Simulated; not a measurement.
# Br8B8, r2SCAN: a self-consistent calculation at fixed positions

Program: an electronic-structure code (development build), plane waves with its own PAW datasets. The cell is a known structure type with other elements put in, at an estimated volume. It was generated, and needn't be a real material.

## Input

Lengths are in Å, energies in eV and positions fractional. Keys for the starting density, mixing and convergence are left out.

```yaml
crystal:
  lattice:
    - [5.510337, 0.0, 8.46743]
    - [0.0, 3.580817, 0.0]
    - [-4.790642, 0.0, 8.46743]
  atoms:
    - { symbol: Br, position: [0.462, 0.62, 0.391] }
    - { symbol: Br, position: [0.538, 0.12, 0.109] }
    - { symbol: Br, position: [0.538, 0.38, 0.609] }
    - { symbol: Br, position: [0.462, 0.88, 0.891] }
    - { symbol: Br, position: [0.084, 0.706, 0.072] }
    - { symbol: Br, position: [0.916, 0.206, 0.428] }
    - { symbol: Br, position: [0.916, 0.294, 0.928] }
    - { symbol: Br, position: [0.084, 0.794, 0.572] }
    - { symbol: B, position: [0.297, 0.436, 0.336] }
    - { symbol: B, position: [0.703, 0.936, 0.164] }
    - { symbol: B, position: [0.703, 0.564, 0.664] }
    - { symbol: B, position: [0.297, 0.064, 0.836] }
    - { symbol: B, position: [0.179, 0.588, 0.186] }
    - { symbol: B, position: [0.821, 0.088, 0.314] }
    - { symbol: B, position: [0.821, 0.412, 0.814] }
    - { symbol: B, position: [0.179, 0.912, 0.686] }
kpoints:
  mp_grid: { grid: [2, 5, 2], shift: [0.0, 0.0, 0.0] }
magnetization:
  spin_polarized: false
scf:
  occupations: { method: fermi_dirac }
  lower_state_search: "off"
hamiltonian:
  pseudopotentials: { kind: paw }
  xc: r2scan
basis:
  ecutwfc: 500
```

## Result

- Free energy: -23568.3069 eV per cell, -1473.0192 eV per atom (its zero depends on the PAW datasets)
- Energy extrapolated to zero smearing: -23568.1528 eV per cell
- Valence electrons: 80
- k-points at the start of the run: 12
- Spin: not polarised

Electrons near each atom are the smooth valence density's integral over a sphere (radii in Å: Br 1.40, B 1.15). The spheres may overlap, only waves up to 11 Å⁻¹ are summed, and the values aren't ionic charges.

| Atom | Electrons |
|---|---|
| Br 1 | 6.19 |
| Br 2 | 6.19 |
| Br 3 | 6.19 |
| Br 4 | 6.19 |
| Br 5 | 6.30 |
| Br 6 | 6.30 |
| Br 7 | 6.30 |
| Br 8 | 6.30 |
| B 9 | 2.22 |
| B 10 | 2.22 |
| B 11 | 2.22 |
| B 12 | 2.22 |
| B 13 | 2.49 |
| B 14 | 2.49 |
| B 15 | 2.49 |
| B 16 | 2.49 |

Long-wave Fourier components of the smooth valence density, as its integral over the cell times exp(-iG·r), in electrons:

| h k l | d, Å | Re | Im |
|---|---|---|---|
| 1 0 0 | 8.966 | -1.44 | 0.00 |
| 1 0 2 | 4.863 | 3.80 | 0.00 |
| 2 0 0 | 4.483 | 13.7 | 0.00 |
| 0 0 2 | 4.317 | 5.52 | 0.00 |
| 2 0 2 | 4.234 | -12.9 | 0.00 |
| 1 0 -2 | 3.335 | 4.09 | 0.00 |
| 1 1 0 | 3.325 | 8.92 | 0.00 |
| 1 -1 0 | 3.325 | -8.92 | 0.00 |
| 0 1 1 | 3.308 | 4.93 | 0.00 |
| 0 1 -1 | 3.308 | 4.93 | 0.00 |
| 1 1 1 | 3.298 | -1.26 | 0.00 |
| 1 -1 1 | 3.298 | -1.26 | 0.00 |
| 3 0 2 | 3.259 | -4.23 | 0.00 |
| 3 0 0 | 2.989 | -9.96 | 0.00 |

This state isn't known to be the ground state.
